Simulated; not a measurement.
# Sn8Ge4B, a composed functional: a self-consistent calculation at fixed positions

Program: an electronic-structure code (development build), plane waves with its own PAW datasets. The cell is a crystal's, with a point defect. It was generated, and needn't be a real material.

## Input

Lengths are in Å, energies in eV and positions fractional. Keys for the starting density, mixing and convergence are left out.

```yaml
crystal:
  lattice:
    - [4.227792, -0.025749, -0.009483]
    - [2.17242, -7.891155, -4.20532]
    - [0.018609, 0.011409, -8.423384]
  atoms:
    - { symbol: Sn, position: [0.446342, 0.092334, 0.342835] }
    - { symbol: Sn, position: [0.441224, 0.106923, 0.819452] }
    - { symbol: Sn, position: [0.511107, 0.892584, 0.177712] }
    - { symbol: Sn, position: [0.556231, 0.895376, 0.681721] }
    - { symbol: Sn, position: [0.756348, 0.506563, 0.140077] }
    - { symbol: Sn, position: [0.737408, 0.502257, 0.625678] }
    - { symbol: Sn, position: [0.268483, 0.502921, 0.390404] }
    - { symbol: Sn, position: [0.223482, 0.499798, 0.889199] }
    - { symbol: Ge, position: [0.103394, 0.789251, 0.476961] }
    - { symbol: Ge, position: [0.085361, 0.791656, 0.979304] }
    - { symbol: Ge, position: [0.929351, 0.18641, 0.034129] }
    - { symbol: Ge, position: [0.900639, 0.188351, 0.535414] }
    - { symbol: B, position: [0.996596, 0.068289, 0.822835] }
kpoints:
  mp_grid: { grid: [5, 3, 3], shift: [0.0, 0.5, 0.5] }
magnetization:
  spin_polarized: false
scf:
  occupations: { method: methfessel_paxton, width: 0.0265 }
  lower_state_search: "off"
hamiltonian:
  pseudopotentials: { kind: paw }
  xc: { exchange: r2scan, correlation: pbe }
basis:
  ecutwfc: 500
```

## Result

- Free energy: -65662.0262 eV per cell, -5050.9251 eV per atom (its zero depends on the PAW datasets)
- Energy extrapolated to zero smearing: -65662.0264 eV per cell
- Valence electrons: 171
- k-points at the start of the run: 23
- Spin: not polarised

Electrons near each atom are the smooth valence density's integral over a sphere (radii in Å: Sn 1.40, Ge 1.40, B 1.15). The spheres may overlap, only waves up to 11 Å⁻¹ are summed, and the values aren't ionic charges.

| Atom | Electrons |
|---|---|
| Sn 1 | 12.33 |
| Sn 2 | 12.68 |
| Sn 3 | 12.29 |
| Sn 4 | 12.40 |
| Sn 5 | 12.19 |
| Sn 6 | 12.21 |
| Sn 7 | 12.23 |
| Sn 8 | 12.17 |
| Ge 9 | 12.76 |
| Ge 10 | 12.93 |
| Ge 11 | 12.77 |
| Ge 12 | 12.94 |
| B 13 | 3.06 |

Long-wave Fourier components of the smooth valence density, as its integral over the cell times exp(-iG·r), in electrons:

| h k l | d, Å | Re | Im |
|---|---|---|---|
| 0 1 0 | 7.883 | 8.83 | 1.79 |
| 0 0 1 | 7.438 | -0.99 | 2.62 |
| 0 1 1 | 7.421 | 3.98 | 3.49 |
| 0 1 -1 | 4.465 | -1.88 | -2.35 |
| 0 2 1 | 4.453 | 0.72 | 0.41 |
| 0 1 2 | 4.212 | -2.20 | 2.00 |
| 1 1 0 | 4.096 | -1.53 | -2.88 |
| 1 0 0 | 4.071 | 1.27 | -3.73 |
| 0 2 0 | 3.942 | 16.9 | -7.25 |
| 1 1 1 | 3.785 | -5.69 | -2.58 |
| 1 0 -1 | 3.772 | 8.15 | -4.24 |
| 0 0 2 | 3.719 | 18.7 | -0.59 |
| 0 2 2 | 3.710 | -16.1 | -1.29 |
| 1 2 1 | 3.425 | 3.43 | -2.18 |

This state isn't known to be the ground state.
